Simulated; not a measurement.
# Hg, PBE: a self-consistent calculation at fixed positions

Program: an electronic-structure code (development build), plane waves with its own PAW datasets. The system is an isolated atom, molecule or cluster in a periodic box.

## Input

Lengths are in Å, energies in eV and positions fractional. Keys for the starting density, mixing and convergence are left out.

```yaml
crystal:
  lattice:
    - [8.035392, 0.0, 0.0]
    - [0.0, 5.518693, 0.0]
    - [0.0, 0.0, 6.876098]
  atoms:
    - { symbol: Hg, position: [0.103192, 0.981152, 0.702777] }
kpoints:
  mp_grid: { grid: [1, 1, 1], shift: [0.0, 0.0, 0.0] }
magnetization:
  spin_polarized: false
scf:
  occupations: { method: fermi_dirac }
  lower_state_search: "off"
hamiltonian:
  pseudopotentials: { kind: paw }
  xc: pbe
basis:
  ecutwfc: 420
```

## Result

- Free energy: -13813.4777 eV per cell, -13813.4777 eV per atom (its zero depends on the PAW datasets)
- Energy extrapolated to zero smearing: -13813.4777 eV per cell
- Valence electrons: 20
- k-points at the start of the run: 1
- Spin: not polarised

Electrons near each atom are the smooth valence density's integral over a sphere (radii in Å: Hg 1.40). The spheres may overlap, only waves up to 11 Å⁻¹ are summed, and the values aren't ionic charges.

| Atom | Electrons |
|---|---|
| Hg 1 | 18.45 |

Long-wave Fourier components of the smooth valence density, as its integral over the cell times exp(-iG·r), in electrons:

| h k l | d, Å | Re | Im |
|---|---|---|---|
| 1 0 0 | 8.035 | 14.8 | -11.2 |
| 0 0 1 | 6.876 | -5.29 | 17.3 |
| 0 1 0 | 5.519 | 17.0 | 2.03 |
| 1 0 1 | 5.224 | 5.82 | 15.9 |
| 1 0 -1 | 5.224 | -13.7 | -9.90 |
| 1 1 0 | 4.549 | 13.9 | -8.12 |
| 1 -1 0 | 4.549 | 11.6 | -11.1 |
| 0 1 1 | 4.304 | -6.32 | 14.4 |
| 0 1 -1 | 4.304 | -2.78 | -15.4 |
| 2 0 0 | 4.018 | 4.12 | -14.6 |
| 1 1 1 | 3.794 | 3.40 | 14.3 |
| 1 1 -1 | 3.794 | -10.8 | -9.98 |
| 1 -1 1 | 3.794 | 6.67 | 13.1 |
| 1 -1 -1 | 3.794 | -12.9 | -7.15 |

This state isn't known to be the ground state.
